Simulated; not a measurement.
# Cu2F4, HSE06: a self-consistent calculation at fixed positions

Program: an electronic-structure code (development build), plane waves with its own PAW datasets. The cell is strained, with displaced atoms. It was generated, and needn't be a real material.

## Input

Lengths are in Å, energies in eV and positions fractional. Keys for the starting density, mixing and convergence are left out.

```yaml
crystal:
  lattice:
    - [3.322083, 0.001117, -0.006639]
    - [0.001543, 4.597974, 0.014836]
    - [0.531468, 0.015089, 4.636104]
  atoms:
    - { symbol: Cu, position: [0.030058, 0.999358, 0.960592], spin: 1.0 }
    - { symbol: Cu, position: [0.486702, 0.512563, 0.487244], spin: 1.0 }
    - { symbol: F, position: [0.922624, 0.299594, 0.289456] }
    - { symbol: F, position: [0.520995, 0.801085, 0.229903] }
    - { symbol: F, position: [0.077396, 0.70234, 0.714311] }
    - { symbol: F, position: [0.48495, 0.194804, 0.801054] }
kpoints:
  mp_grid: { grid: [5, 4, 4], shift: [0, 0, 0] }
magnetization:
  spin_polarized: true
scf:
  occupations: { method: fermi_dirac, width: 0.0715 }
  lower_state_search: full
hamiltonian:
  pseudopotentials: { kind: paw }
  xc: hse06
basis:
  ecutwfc: 420
```

## Result

- Free energy: -16479.9425 eV per cell, -2746.6571 eV per atom (its zero depends on the PAW datasets)
- Valence electrons: 66
- Spin: collinear
- Total spin moment of the cell: about 0.0 μB

Electrons near each atom are the smooth valence density's integral over a sphere (radii in Å: Cu 1.40, F 0.96). The spheres may overlap, only waves up to 11 Å⁻¹ are summed, and the values aren't ionic charges. The spin moments are the program's own, from other spheres that don't overlap.

| Atom | Electrons | Spin moment, μB |
|---|---|---|
| Cu 1 | 18.86 | -0.81 |
| Cu 2 | 19.11 | 0.80 |
| F 3 | 6.75 | 0.01 |
| F 4 | 6.78 | 0.04 |
| F 5 | 6.82 | -0.01 |
| F 6 | 6.78 | -0.02 |

Long-wave Fourier components of the smooth valence density, as its integral over the cell times exp(-iG·r), in electrons:

| h k l | d, Å | Re | Im |
|---|---|---|---|
| 0 0 1 | 4.637 | -0.64 | 2.41 |
| 0 1 0 | 4.598 | 0.38 | 1.43 |
| 1 0 0 | 3.301 | -1.50 | -3.83 |
| 0 1 1 | 3.276 | 30.7 | 2.96 |
| 0 1 -1 | 3.255 | 30.7 | -6.95 |
| 1 0 1 | 2.844 | 29.3 | 3.19 |
| 1 -1 0 | 2.682 | 17.3 | -0.37 |
| 1 1 0 | 2.682 | 24.5 | -2.46 |
| 1 0 -1 | 2.558 | 15.5 | -5.98 |
| 1 1 1 | 2.423 | -18.8 | 0.86 |
| 1 -1 1 | 2.414 | 17.0 | -3.58 |
| 0 0 2 | 2.318 | 7.17 | 9.86 |
| 0 2 0 | 2.299 | 10.3 | -1.99 |
| 1 -1 -1 | 2.238 | -14.8 | -7.01 |

This state isn't known to be the ground state.
